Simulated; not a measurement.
# LiMo, r2SCAN: a self-consistent calculation at fixed positions

Program: an electronic-structure code (development build), plane waves with its own PAW datasets. The cell is a known structure type with other elements put in, at an estimated volume. It was generated, and needn't be a real material.

## Input

Lengths are in Å, energies in eV and positions fractional. Keys for the starting density, mixing and convergence are left out.

```yaml
crystal:
  lattice:
    - [3.054964, 0.0, 0.0]
    - [0.0, 3.054964, 0.0]
    - [0.0, 0.0, 3.054964]
  atoms:
    - { symbol: Li, position: [0.0, 0.0, 0.0] }
    - { symbol: Mo, position: [0.5, 0.5, 0.5] }
kpoints:
  mp_grid: { grid: [6, 6, 6], shift: [0.5, 0.5, 0.5] }
magnetization:
  spin_polarized: false
scf:
  occupations: { method: fermi_dirac, width: 0.0242 }
  lower_state_search: "off"
hamiltonian:
  pseudopotentials: { kind: paw }
  xc: r2scan
basis:
  ecutwfc: 500
```

## Result

- Free energy: -5170.6369 eV per cell, -2585.3184 eV per atom (its zero depends on the PAW datasets)
- Energy extrapolated to zero smearing: -5170.6313 eV per cell
- Valence electrons: 17
- k-points at the start of the run: 10
- Spin: not polarised

Electrons near each atom are the smooth valence density's integral over a sphere (radii in Å: Li 1.40, Mo 1.40). The spheres may overlap, only waves up to 11 Å⁻¹ are summed, and the values aren't ionic charges.

| Atom | Electrons |
|---|---|
| Li 1 | 3.46 |
| Mo 2 | 12.42 |

Long-wave Fourier components of the smooth valence density, as its integral over the cell times exp(-iG·r), in electrons:

| h k l | d, Å | Re | Im |
|---|---|---|---|
| 0 0 1 | 3.055 | -5.84 | 0.00 |
| 0 1 0 | 3.055 | -5.84 | 0.00 |
| 1 0 0 | 3.055 | -5.84 | 0.00 |
| 0 1 1 | 2.160 | 6.48 | 0.00 |
| 0 1 -1 | 2.160 | 6.48 | 0.00 |
| 1 0 1 | 2.160 | 6.48 | 0.00 |
| 1 0 -1 | 2.160 | 6.48 | 0.00 |
| 1 1 0 | 2.160 | 6.48 | 0.00 |
| 1 -1 0 | 2.160 | 6.48 | 0.00 |
| 1 1 1 | 1.764 | -2.00 | 0.00 |
| 1 1 -1 | 1.764 | -2.00 | 0.00 |
| 1 -1 1 | 1.764 | -2.00 | 0.00 |
| 1 -1 -1 | 1.764 | -2.00 | 0.00 |
| 0 0 2 | 1.528 | 3.75 | 0.00 |

This state isn't known to be the ground state.
